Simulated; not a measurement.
# Zn13Ni, r2SCAN: a self-consistent calculation at fixed positions

Program: an electronic-structure code (development build), plane waves with its own PAW datasets. The cell is a known structure type with other elements put in, then strained and with its atoms displaced. It was generated, and needn't be a real material.

## Input

Lengths are in Å, energies in eV and positions fractional. Keys for the starting density, mixing and convergence are left out.

```yaml
crystal:
  lattice:
    - [3.735662, 3.842031, 4.056489]
    - [3.715897, -3.816271, 4.050329]
    - [3.059524, 0.004571, -4.071972]
  atoms:
    - { symbol: Zn, position: [0.379194, 0.767922, 0.332383] }
    - { symbol: Zn, position: [0.198647, 0.627295, 0.683032] }
    - { symbol: Zn, position: [0.624486, 0.227197, 0.66103] }
    - { symbol: Zn, position: [0.785733, 0.38737, 0.327878] }
    - { symbol: Ni, position: [0.001736, 0.008792, 0.513709] }
    - { symbol: Zn, position: [0.360908, 0.002432, 0.790381] }
    - { symbol: Zn, position: [0.996165, 0.646711, 0.200584] }
    - { symbol: Zn, position: [0.638059, 0.996187, 0.208961] }
    - { symbol: Zn, position: [0.997514, 0.34593, 0.813371] }
    - { symbol: Zn, position: [0.207064, 0.239713, 0.338664] }
    - { symbol: Zn, position: [0.824759, 0.76181, 0.648978] }
    - { symbol: Zn, position: [0.599034, 0.61278, 0.923795] }
    - { symbol: Zn, position: [0.400071, 0.389717, 0.082217] }
    - { symbol: Zn, position: [0.018297, 0.00995, 0.991406] }
kpoints:
  mp_grid: { grid: [3, 3, 4], shift: [0.0, 0.5, 0.5] }
magnetization:
  spin_polarized: false
scf:
  occupations: { method: methfessel_paxton, width: 0.1453 }
  lower_state_search: "off"
hamiltonian:
  pseudopotentials: { kind: paw }
  xc: r2scan
basis:
  ecutwfc: 500
```

## Result

- Free energy: -49079.1027 eV per cell, -3505.6502 eV per atom (its zero depends on the PAW datasets)
- Energy extrapolated to zero smearing: -49079.1007 eV per cell
- Valence electrons: 174
- k-points at the start of the run: 18
- Spin: not polarised

Electrons near each atom are the smooth valence density's integral over a sphere (radii in Å: Zn 1.40, Ni 1.38). The spheres may overlap, only waves up to 11 Å⁻¹ are summed, and the values aren't ionic charges.

| Atom | Electrons |
|---|---|
| Zn 1 | 11.22 |
| Zn 2 | 11.31 |
| Zn 3 | 11.23 |
| Zn 4 | 11.27 |
| Ni 5 | 17.75 |
| Zn 6 | 11.31 |
| Zn 7 | 11.31 |
| Zn 8 | 11.24 |
| Zn 9 | 11.35 |
| Zn 10 | 11.24 |
| Zn 11 | 11.34 |
| Zn 12 | 11.33 |
| Zn 13 | 11.38 |
| Zn 14 | 11.38 |

Long-wave Fourier components of the smooth valence density, as its integral over the cell times exp(-iG·r), in electrons:

| h k l | d, Å | Re | Im |
|---|---|---|---|
| 1 0 0 | 6.267 | 15.8 | -1.42 |
| 0 1 0 | 6.237 | 8.44 | -0.91 |
| 1 1 0 | 5.413 | 8.95 | -1.54 |
| 0 0 1 | 5.008 | -6.47 | 0.95 |
| 0 1 -1 | 4.127 | -11.3 | -3.74 |
| 1 0 -1 | 4.126 | -14.5 | -6.34 |
| 1 1 -1 | 4.064 | -11.3 | -6.42 |
| 1 -1 0 | 3.829 | 7.54 | -2.45 |
| 1 0 1 | 3.729 | -15.3 | 2.37 |
| 0 1 1 | 3.716 | -15.2 | 2.77 |
| 1 1 1 | 3.382 | -6.19 | 0.82 |
| 2 1 0 | 3.271 | 3.41 | -0.70 |
| 1 2 0 | 3.258 | 3.28 | -2.49 |
| 2 0 0 | 3.134 | 15.6 | -0.50 |

This state isn't known to be the ground state.
